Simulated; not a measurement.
# Se2Rh2, LDA: a self-consistent calculation at fixed positions

Program: an electronic-structure code (development build), plane waves with its own PAW datasets. The cell is strained, with displaced atoms. It was generated, and needn't be a real material.

## Input

Lengths are in Å, energies in eV and positions fractional. Keys for the starting density, mixing and convergence are left out.

```yaml
crystal:
  lattice:
    - [1.860347, 3.230326, -0.048991]
    - [-1.847259, 3.22277, 0.057485]
    - [-0.161319, 0.00743, 5.492101]
  atoms:
    - { symbol: Se, position: [0.262655, 0.301846, 0.2629] }
    - { symbol: Se, position: [0.629376, 0.722477, 0.71213] }
    - { symbol: Rh, position: [0.010918, 0.92678, 0.960912] }
    - { symbol: Rh, position: [0.034523, 0.945028, 0.522685] }
kpoints:
  mp_grid: { grid: [6, 6, 4], shift: [0.0, 0.5, 0.0] }
magnetization:
  spin_polarized: false
scf:
  occupations: { method: methfessel_paxton, width: 0.1789 }
  lower_state_search: "off"
hamiltonian:
  pseudopotentials: { kind: paw }
  xc: lda
basis:
  ecutwfc: 420
```

## Result

- Free energy: -23323.1459 eV per cell, -5830.7865 eV per atom (its zero depends on the PAW datasets)
- Energy extrapolated to zero smearing: -23323.1447 eV per cell
- Valence electrons: 66
- k-points at the start of the run: 72
- Spin: not polarised

Electrons near each atom are the smooth valence density's integral over a sphere (radii in Å: Se 1.40, Rh 1.40). The spheres may overlap, only waves up to 11 Å⁻¹ are summed, and the values aren't ionic charges.

| Atom | Electrons |
|---|---|
| Se 1 | 15.21 |
| Se 2 | 15.76 |
| Rh 3 | 16.46 |
| Rh 4 | 16.91 |

Long-wave Fourier components of the smooth valence density, as its integral over the cell times exp(-iG·r), in electrons:

| h k l | d, Å | Re | Im |
|---|---|---|---|
| 0 0 1 | 5.485 | -4.68 | 5.28 |
| 1 1 0 | 3.227 | 4.58 | 1.18 |
| 1 0 0 | 3.217 | 13.7 | -6.30 |
| 0 1 0 | 3.206 | 15.1 | 9.24 |
| 1 0 -1 | 2.837 | 19.0 | 2.77 |
| 0 1 1 | 2.832 | -21.4 | 4.56 |
| 1 1 1 | 2.784 | 12.3 | 11.3 |
| 1 1 -1 | 2.778 | -9.59 | -3.09 |
| 0 0 2 | 2.743 | -0.89 | -1.13 |
| 1 0 1 | 2.718 | -15.0 | -1.60 |
| 0 1 -1 | 2.708 | 20.8 | -5.65 |
| 1 0 -2 | 2.140 | 15.2 | -3.19 |
| 0 1 2 | 2.139 | 20.6 | 7.22 |
| 1 1 2 | 2.093 | 19.8 | 8.04 |

This state isn't known to be the ground state.
